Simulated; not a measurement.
# NbRu3, r2SCAN: a self-consistent calculation at fixed positions

Program: an electronic-structure code (development build), plane waves with its own PAW datasets. The cell matches entry 2310239 of the Crystallography Open Database, at 1.022 times its volume per atom.

## Input

Lengths are in Å, energies in eV and positions fractional. Keys for the starting density, mixing and convergence are left out.

```yaml
crystal:
  lattice:
    - [3.908158, 0.0, 0.0]
    - [0.0, 3.908158, 0.0]
    - [0.0, 0.0, 3.908158]
  atoms:
    - { symbol: Nb, position: [0.0, 0.0, 0.0] }
    - { symbol: Ru, position: [0.0, 0.5, 0.5] }
    - { symbol: Ru, position: [0.5, 0.0, 0.5] }
    - { symbol: Ru, position: [0.5, 0.5, 0.0] }
kpoints:
  mp_grid: { grid: [5, 5, 5], shift: [0.0, 0.0, 0.0] }
magnetization:
  spin_polarized: false
scf:
  occupations: { method: fermi_dirac }
  lower_state_search: "off"
hamiltonian:
  pseudopotentials: { kind: paw }
  xc: r2scan
basis:
  ecutwfc: 500
```

## Result

- Free energy: -22236.3280 eV per cell, -5559.0820 eV per atom (its zero depends on the PAW datasets)
- Energy extrapolated to zero smearing: -22236.2430 eV per cell
- Valence electrons: 61
- k-points at the start of the run: 10
- Spin: not polarised

Electrons near each atom are the smooth valence density's integral over a sphere (radii in Å: Nb 1.40, Ru 1.40). The spheres may overlap, only waves up to 11 Å⁻¹ are summed, and the values aren't ionic charges.

| Atom | Electrons |
|---|---|
| Nb 1 | 11.47 |
| Ru 2 | 15.32 |
| Ru 3 | 15.32 |
| Ru 4 | 15.32 |

Long-wave Fourier components of the smooth valence density, as its integral over the cell times exp(-iG·r), in electrons:

| h k l | d, Å | Re | Im |
|---|---|---|---|
| 0 0 1 | 3.908 | -3.12 | 0.00 |
| 0 1 0 | 3.908 | -3.12 | 0.00 |
| 1 0 0 | 3.908 | -3.12 | 0.00 |
| 0 1 1 | 2.764 | -2.80 | 0.00 |
| 0 1 -1 | 2.764 | -2.80 | 0.00 |
| 1 0 1 | 2.764 | -2.80 | 0.00 |
| 1 0 -1 | 2.764 | -2.80 | 0.00 |
| 1 1 0 | 2.764 | -2.80 | 0.00 |
| 1 -1 0 | 2.764 | -2.80 | 0.00 |
| 1 1 1 | 2.256 | 25.3 | 0.00 |
| 1 1 -1 | 2.256 | 25.3 | 0.00 |
| 1 -1 1 | 2.256 | 25.3 | 0.00 |
| 1 -1 -1 | 2.256 | 25.3 | 0.00 |
| 0 0 2 | 1.954 | 20.0 | 0.00 |

This state isn't known to be the ground state.
